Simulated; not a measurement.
# Si2CuAgPr2, PBE: a self-consistent calculation at fixed positions

Program: an electronic-structure code (development build), plane waves with its own PAW datasets. The cell is a crystal's, with a point defect. It was generated, and needn't be a real material.

## Input

Lengths are in Å, energies in eV and positions fractional. Keys for the starting density, mixing and convergence are left out.

```yaml
crystal:
  lattice:
    - [4.304831, -0.00373, 0.007398]
    - [-2.155646, 3.744624, -0.013278]
    - [0.013856, -0.020717, 8.21703]
  atoms:
    - { symbol: Si, position: [0.318934, 0.672813, 0.745687] }
    - { symbol: Si, position: [0.658377, 0.331129, 0.254761] }
    - { symbol: Cu, position: [0.325307, 0.666813, 0.251238], spin: 1, spin_axis: [0.00169, -0.00252, 1.0] }
    - { symbol: Ag, position: [0.681775, 0.353865, 0.74851] }
    - { symbol: Pr, position: [0.003251, 0.987224, 0.985027], spin: -2, spin_axis: [0.00169, -0.00252, 1.0] }
    - { symbol: Pr, position: [0.021368, 0.025226, 0.505072], spin: 2, spin_axis: [0.00169, -0.00252, 1.0] }
kpoints:
  mp_grid: { grid: [5, 5, 3], shift: [0.5, 0.0, 0.0] }
magnetization:
  noncollinear: true
  spin_orbit: false
scf:
  occupations: { method: fermi_dirac, width: 0.0253 }
hamiltonian:
  pseudopotentials: { kind: paw }
  xc: pbe
basis:
  ecutwfc: 420
```

## Result

- Free energy: -29359.2170 eV per cell, -4893.2028 eV per atom (its zero depends on the PAW datasets)
- Energy extrapolated to zero smearing: -29359.1933 eV per cell
- Valence electrons: 72
- k-points at the start of the run: 38
- Spin: spinor wavefunctions
- Total spin moment of the cell: about (0.0, 0.0, -0.1) μB

Electrons near each atom are the smooth valence density's integral over a sphere (radii in Å: Si 1.40, Cu 1.40, Ag 1.40, Pr 1.40). The spheres may overlap, only waves up to 11 Å⁻¹ are summed, and the values aren't ionic charges. The spin moments are the program's own, under a smooth weight round each atom that overlaps its neighbours', so an atom can show some of a neighbour's spin and they needn't add up to the total.

| Atom | Electrons | Spin moment (x, y, z), μB |
|---|---|---|
| Si 1 | 3.52 | 0.00, 0.00, 0.00 |
| Si 2 | 3.29 | 0.00, 0.00, 0.00 |
| Cu 3 | 18.54 | 0.00, 0.00, 0.00 |
| Ag 4 | 18.39 | 0.00, 0.00, 0.00 |
| Pr 5 | 10.40 | 0.00, 0.01, -1.98 |
| Pr 6 | 10.41 | 0.00, -0.01, 1.95 |

Long-wave Fourier components of the smooth valence density, as its integral over the cell times exp(-iG·r), in electrons:

| h k l | d, Å | Re | Im |
|---|---|---|---|
| 0 0 1 | 8.217 | -0.56 | 1.05 |
| 0 0 2 | 4.109 | -19.8 | 0.99 |
| 0 1 0 | 3.743 | -3.97 | 1.76 |
| 1 -1 0 | 3.735 | -2.86 | -0.14 |
| 1 0 0 | 3.729 | -0.49 | -2.30 |
| 0 1 -1 | 3.413 | -21.2 | 1.39 |
| 1 -1 1 | 3.407 | 22.6 | 1.71 |
| 0 1 1 | 3.400 | 21.7 | 1.77 |
| 1 0 1 | 3.396 | -23.2 | 3.06 |
| 1 0 -1 | 3.395 | 23.6 | -1.59 |
| 1 -1 -1 | 3.393 | -22.3 | -3.30 |
| 0 1 -2 | 2.774 | 25.2 | -3.81 |
| 1 -1 2 | 2.771 | 23.7 | -1.03 |
| 1 0 2 | 2.762 | 22.1 | 1.63 |

This state isn't known to be the ground state. An open f shell has many self-consistent states, and a run often ends in a higher one.
